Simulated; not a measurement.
# Sn2Ba2Zn2, r2SCAN: a self-consistent calculation at fixed positions

Program: an electronic-structure code (development build), plane waves with its own PAW datasets. The cell matches entry 1527804 of the Crystallography Open Database, at 0.977 times its volume per atom.

## Input

Lengths are in Å, energies in eV and positions fractional. Keys for the starting density, mixing and convergence are left out.

```yaml
crystal:
  lattice:
    - [2.331164, 4.037691, 0.0]
    - [-2.331164, 4.037691, 0.0]
    - [0.0, 0.0, 9.766183]
  atoms:
    - { symbol: Sn, position: [0.3333, 0.3334, 0.25] }
    - { symbol: Sn, position: [0.6666, 0.6667, 0.75] }
    - { symbol: Ba, position: [0.0, 0.0, 0.0] }
    - { symbol: Ba, position: [0.0, 0.0, 0.5] }
    - { symbol: Zn, position: [0.3333, 0.3334, 0.75] }
    - { symbol: Zn, position: [0.6666, 0.6667, 0.25] }
kpoints:
  mp_grid: { grid: [5, 5, 2], shift: [0.0, 0.0, 0.0] }
magnetization:
  spin_polarized: false
scf:
  occupations: { method: gaussian, width: 0.01 }
  lower_state_search: "off"
hamiltonian:
  pseudopotentials: { kind: paw }
  xc: r2scan
basis:
  ecutwfc: 500
```

## Result

- Free energy: -30661.2408 eV per cell, -5110.2068 eV per atom (its zero depends on the PAW datasets)
- Energy extrapolated to zero smearing: -30661.2405 eV per cell
- Valence electrons: 72
- k-points at the start of the run: 18
- Spin: not polarised

Electrons near each atom are the smooth valence density's integral over a sphere (radii in Å: Sn 1.40, Ba 1.40, Zn 1.40). The spheres may overlap, only waves up to 11 Å⁻¹ are summed, and the values aren't ionic charges.

| Atom | Electrons |
|---|---|
| Sn 1 | 12.42 |
| Sn 2 | 12.42 |
| Ba 3 | 7.38 |
| Ba 4 | 7.38 |
| Zn 5 | 11.23 |
| Zn 6 | 11.23 |

Long-wave Fourier components of the smooth valence density, as the integral over the cell of the density times exp(-iG·r), in electrons:

| h k l | d, Å | Re | Im |
|---|---|---|---|
| 0 0 2 | 4.883 | -30.5 | 0.00 |
| 0 1 0 | 4.038 | -9.49 | 0.01 |
| 1 0 0 | 4.038 | -9.49 | -0.01 |
| 1 1 0 | 4.038 | -9.47 | 0.00 |
| 0 1 1 | 3.731 | -0.61 | 0.00 |
| 0 1 -1 | 3.731 | 0.61 | 0.00 |
| 1 0 1 | 3.731 | -0.61 | 0.00 |
| 1 0 -1 | 3.731 | 0.61 | 0.00 |
| 1 1 1 | 3.731 | 0.61 | 0.00 |
| 1 1 -1 | 3.731 | -0.61 | 0.00 |
| 0 1 2 | 3.112 | 24.3 | -0.01 |
| 0 1 -2 | 3.112 | 24.3 | -0.01 |
| 1 0 2 | 3.112 | 24.3 | 0.01 |
| 1 0 -2 | 3.112 | 24.3 | 0.01 |

This state isn't known to be the ground state.
